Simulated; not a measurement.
# InNSb3, PBE: a self-consistent calculation at fixed positions

Program: an electronic-structure code (development build), plane waves with its own PAW datasets. The cell is a known structure type with other elements put in, then strained and with its atoms displaced. It was generated, and needn't be a real material.

## Input

Lengths are in Å, energies in eV and positions fractional. Keys for the starting density, mixing and convergence are left out.

```yaml
crystal:
  lattice:
    - [4.795355, 0.004437, -0.030233]
    - [0.004437, 4.812498, -0.028862]
    - [-0.030233, -0.028862, 4.816391]
  atoms:
    - { symbol: In, position: [0.00315, 0.982724, 0.998791] }
    - { symbol: "N", position: [0.467331, 0.486964, 0.500198] }
    - { symbol: Sb, position: [0.500178, 0.496254, 0.002133] }
    - { symbol: Sb, position: [0.969353, 0.493257, 0.506898] }
    - { symbol: Sb, position: [0.507319, 0.007399, 0.523041] }
kpoints:
  mp_grid: { grid: [4, 4, 4], shift: [0.0, 0.0, 0.5] }
magnetization:
  spin_polarized: false
scf:
  occupations: { method: fermi_dirac, width: 0.0361 }
  lower_state_search: "off"
hamiltonian:
  pseudopotentials: { kind: paw }
  xc: pbe
basis:
  ecutwfc: 420
```

## Result

- Free energy: -25432.5702 eV per cell, -5086.5140 eV per atom (its zero depends on the PAW datasets)
- Energy extrapolated to zero smearing: -25432.5625 eV per cell
- Valence electrons: 63
- k-points at the start of the run: 32
- Spin: not polarised

Electrons near each atom are the smooth valence density's integral over a sphere (radii in Å: In 1.40, N 1.02, Sb 1.40). The spheres may overlap, only waves up to 11 Å⁻¹ are summed, and the values aren't ionic charges.

| Atom | Electrons |
|---|---|
| In 1 | 11.33 |
| N 2 | 4.74 |
| Sb 3 | 12.97 |
| Sb 4 | 12.96 |
| Sb 5 | 12.97 |

Long-wave Fourier components of the smooth valence density, as its integral over the cell times exp(-iG·r), in electrons:

| h k l | d, Å | Re | Im |
|---|---|---|---|
| 0 0 1 | 4.816 | -5.74 | 2.14 |
| 0 1 0 | 4.812 | -5.93 | -0.56 |
| 1 0 0 | 4.795 | -6.00 | 1.73 |
| 0 1 -1 | 3.425 | 2.25 | 0.66 |
| 1 0 -1 | 3.420 | 2.43 | -0.91 |
| 1 1 0 | 3.400 | 2.43 | 0.63 |
| 1 -1 0 | 3.394 | 2.30 | -2.30 |
| 0 1 1 | 3.384 | 2.39 | 2.98 |
| 1 0 1 | 3.377 | 2.12 | -2.49 |
| 1 1 -1 | 2.800 | 28.5 | 2.68 |
| 1 -1 -1 | 2.775 | 28.2 | 1.33 |
| 1 -1 1 | 2.773 | 28.3 | -1.87 |
| 1 1 1 | 2.755 | 28.0 | -0.52 |
| 0 0 2 | 2.408 | 30.1 | -2.76 |

This state isn't known to be the ground state.
